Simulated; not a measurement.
# MnCl, PBE0: a self-consistent calculation at fixed positions

Program: an electronic-structure code (development build), plane waves with its own PAW datasets. The cell is a known structure type with other elements put in, then strained and with its atoms displaced. It was generated, and needn't be a real material.

## Input

Lengths are in Å, energies in eV and positions fractional. Keys for the starting density, mixing and convergence are left out.

```yaml
crystal:
  lattice:
    - [-0.004343, 2.647376, 2.641239]
    - [2.651382, -0.002557, 2.639453]
    - [2.652937, 2.647146, -0.004113]
  atoms:
    - { symbol: Mn, position: [0.498579, 0.506459, 0.49445], spin: 4.5 }
    - { symbol: Cl, position: [0.014795, 0.987661, 0.002269] }
kpoints:
  mp_grid: { grid: [4, 4, 4], shift: [0, 0, 0] }
magnetization:
  spin_polarized: true
scf:
  occupations: { method: fermi_dirac }
  lower_state_search: full
hamiltonian:
  pseudopotentials: { kind: paw }
  xc: pbe0
basis:
  ecutwfc: 420
```

## Result

The hybrid ran on the mesh above. Its free energy and density were then corrected to a 6×6×6 mesh, by adding the change that a PBE run showed between the two meshes.

- Free energy: -4978.9617 eV per cell, -2489.4808 eV per atom (its zero depends on the PAW datasets)
- Valence electrons: 22
- Spin: collinear
- Total spin moment of the cell: about 4.1 μB

Electrons near each atom are the smooth valence density's integral over a sphere (radii in Å: Mn 1.40, Cl 1.28). The spheres may overlap, only waves up to 11 Å⁻¹ are summed, and the values aren't ionic charges. The spin moments are the program's own, from other spheres that don't overlap.

| Atom | Electrons | Spin moment, μB |
|---|---|---|
| Mn 1 | 13.99 | 3.88 |
| Cl 2 | 6.31 | 0.05 |

Long-wave Fourier components of the smooth valence density, as its integral over the cell times exp(-iG·r), in electrons:

| h k l | d, Å | Re | Im |
|---|---|---|---|
| 1 0 0 | 3.061 | -7.03 | -0.44 |
| 0 0 1 | 3.060 | -7.01 | -0.43 |
| 0 1 0 | 3.058 | -6.91 | 0.71 |
| 1 1 1 | 3.054 | -7.01 | -0.14 |
| 0 1 1 | 2.654 | 12.5 | 0.12 |
| 1 0 1 | 2.648 | 12.5 | 0.13 |
| 1 1 0 | 2.642 | 12.5 | -0.35 |
| 1 -1 0 | 1.876 | 8.16 | 0.17 |
| 1 0 -1 | 1.875 | 8.37 | -0.28 |
| 1 1 2 | 1.874 | 8.37 | 0.23 |
| 0 1 -1 | 1.871 | 8.14 | -0.43 |
| 1 2 1 | 1.871 | 8.15 | -0.21 |
| 2 1 1 | 1.870 | 8.34 | -0.04 |
| 1 -1 -1 | 1.601 | -5.49 | -0.15 |

This state isn't known to be the ground state.
